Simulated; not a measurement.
# Tl2Hg2, LDA with spin-orbit coupling: a self-consistent calculation at fixed positions

Program: an electronic-structure code (development build), plane waves with its own PAW datasets. The cell is strained, with displaced atoms. It was generated, and needn't be a real material.

## Input

Lengths are in Å, energies in eV and positions fractional. Keys for the starting density, mixing and convergence are left out.

```yaml
crystal:
  lattice:
    - [7.415013, -0.085801, -0.104269]
    - [-0.0429, 3.748106, -0.004012]
    - [-0.052135, -0.004012, 3.753746]
  atoms:
    - { symbol: Tl, position: [0.258817, 0.454802, 0.438377] }
    - { symbol: Tl, position: [0.758178, 0.515537, 0.431488] }
    - { symbol: Hg, position: [0.004957, 0.978498, 0.023399] }
    - { symbol: Hg, position: [0.495648, 0.992681, 0.942432] }
kpoints:
  mp_grid: { grid: [3, 5, 5], shift: [0.5, 0.5, 0.5] }
magnetization:
  noncollinear: true
  spin_orbit: true
scf:
  occupations: { method: fermi_dirac }
hamiltonian:
  pseudopotentials: { kind: paw_fr }
  xc: lda
basis:
  ecutwfc: 420
```

## Result

- Free energy: -49484.2306 eV per cell, -12371.0576 eV per atom (its zero depends on the PAW datasets)
- Energy extrapolated to zero smearing: -49484.1915 eV per cell
- Valence electrons: 66
- k-points at the start of the run: 38
- Spin: spinor wavefunctions, with every site's spin moment under 0.01 μB

Electrons near each atom are the smooth valence density's integral over a sphere (radii in Å: Tl 1.40, Hg 1.40). The spheres may overlap, only waves up to 11 Å⁻¹ are summed, and the values aren't ionic charges.

| Atom | Electrons |
|---|---|
| Tl 1 | 11.28 |
| Tl 2 | 11.26 |
| Hg 3 | 18.56 |
| Hg 4 | 18.54 |

Long-wave Fourier components of the smooth valence density, as its integral over the cell times exp(-iG·r), in electrons:

| h k l | d, Å | Re | Im |
|---|---|---|---|
| 1 0 0 | 7.411 | -0.05 | -1.07 |
| 0 0 1 | 3.753 | 12.6 | -3.68 |
| 0 1 0 | 3.747 | 12.5 | 1.09 |
| 2 0 0 | 3.706 | 12.3 | 1.67 |
| 1 0 -1 | 3.386 | 0.40 | 6.22 |
| 1 -1 0 | 3.376 | 2.74 | -2.44 |
| 1 1 0 | 3.313 | -2.89 | 0.30 |
| 1 0 1 | 3.311 | 1.13 | -7.39 |
| 2 0 -1 | 2.674 | 32.3 | -8.35 |
| 2 -1 0 | 2.666 | 33.7 | -4.42 |
| 0 1 -1 | 2.655 | 32.4 | -3.96 |
| 0 1 1 | 2.648 | 31.6 | 9.90 |
| 2 1 0 | 2.605 | 33.2 | 1.74 |
| 2 0 1 | 2.601 | 31.7 | 5.58 |

This state isn't known to be the ground state.
